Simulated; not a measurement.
# YAs2O8K3, a composed functional: a self-consistent calculation at fixed positions

Program: an electronic-structure code (development build), plane waves with its own PAW datasets. The cell is disordered. It was generated, and needn't be a real material.

## Input

Lengths are in Å, energies in eV and positions fractional. Keys for the starting density, mixing and convergence are left out.

```yaml
crystal:
  lattice:
    - [6.416588, -0.512179, -2.03681]
    - [-1.296512, 6.557681, 0.783878]
    - [0.715902, -0.362317, 6.378369]
  atoms:
    - { symbol: "Y", position: [0.751563, 0.577541, 0.432359] }
    - { symbol: As, position: [0.788348, 0.043836, 0.917938] }
    - { symbol: As, position: [0.069927, 0.384183, 0.052139] }
    - { symbol: O, position: [0.1084, 0.164417, 0.830952] }
    - { symbol: O, position: [0.919668, 0.792035, 0.889136] }
    - { symbol: O, position: [0.023378, 0.59634, 0.799655] }
    - { symbol: O, position: [0.392548, 0.561308, 0.167637] }
    - { symbol: O, position: [0.026089, 0.795527, 0.183645] }
    - { symbol: O, position: [0.56351, 0.077916, 0.623086] }
    - { symbol: O, position: [0.12443, 0.925366, 0.715379] }
    - { symbol: O, position: [0.578999, 0.773557, 0.051263] }
    - { symbol: K, position: [0.559207, 0.376601, 0.903723] }
    - { symbol: K, position: [0.30015, 0.683299, 0.524737] }
    - { symbol: K, position: [0.898343, 0.121521, 0.412888] }
kpoints:
  mp_grid: { grid: [3, 3, 3], shift: [0.0, 0.0, 0.0] }
magnetization:
  spin_polarized: false
scf:
  occupations: { method: fermi_dirac }
  lower_state_search: "off"
hamiltonian:
  pseudopotentials: { kind: paw }
  xc: { exchange: r2scan, correlation: pbe }
basis:
  ecutwfc: 500
```

## Result

- Free energy: -22743.3794 eV per cell, -1624.5271 eV per atom (its zero depends on the PAW datasets)
- Energy extrapolated to zero smearing: -22743.2912 eV per cell
- Valence electrons: 116
- k-points at the start of the run: 14
- Spin: not polarised

Electrons near each atom are the smooth valence density's integral over a sphere (radii in Å: Y 1.40, As 1.40, O 0.95, K 1.40). The spheres may overlap, only waves up to 11 Å⁻¹ are summed, and the values aren't ionic charges.

| Atom | Electrons |
|---|---|
| Y 1 | 8.52 |
| As 2 | 13.78 |
| As 3 | 13.80 |
| O 4 | 5.45 |
| O 5 | 5.33 |
| O 6 | 5.45 |
| O 7 | 5.47 |
| O 8 | 5.36 |
| O 9 | 5.44 |
| O 10 | 5.32 |
| O 11 | 5.41 |
| K 12 | 7.87 |
| K 13 | 7.86 |
| K 14 | 7.89 |

Long-wave Fourier components of the smooth valence density, as its integral over the cell times exp(-iG·r), in electrons:

| h k l | d, Å | Re | Im |
|---|---|---|---|
| 0 1 0 | 6.436 | -0.61 | 4.94 |
| 1 0 0 | 6.344 | 21.9 | 10.6 |
| 0 0 1 | 6.312 | 22.9 | 11.7 |
| 1 -1 0 | 5.363 | 2.18 | 17.1 |
| 1 0 -1 | 4.960 | 12.3 | 0.31 |
| 0 1 -1 | 4.545 | -7.94 | -23.0 |
| 0 1 1 | 4.468 | 2.77 | 7.93 |
| 1 -1 -1 | 4.410 | -1.36 | 19.0 |
| 1 0 1 | 4.109 | 8.80 | 6.57 |
| 1 1 0 | 3.978 | 9.36 | 10.7 |
| 1 -1 1 | 3.826 | 18.0 | 11.5 |
| 1 1 -1 | 3.577 | -0.78 | 9.71 |
| 1 -2 0 | 3.279 | -11.8 | 5.13 |
| 2 -1 0 | 3.243 | 0.88 | 5.86 |

This state isn't known to be the ground state.
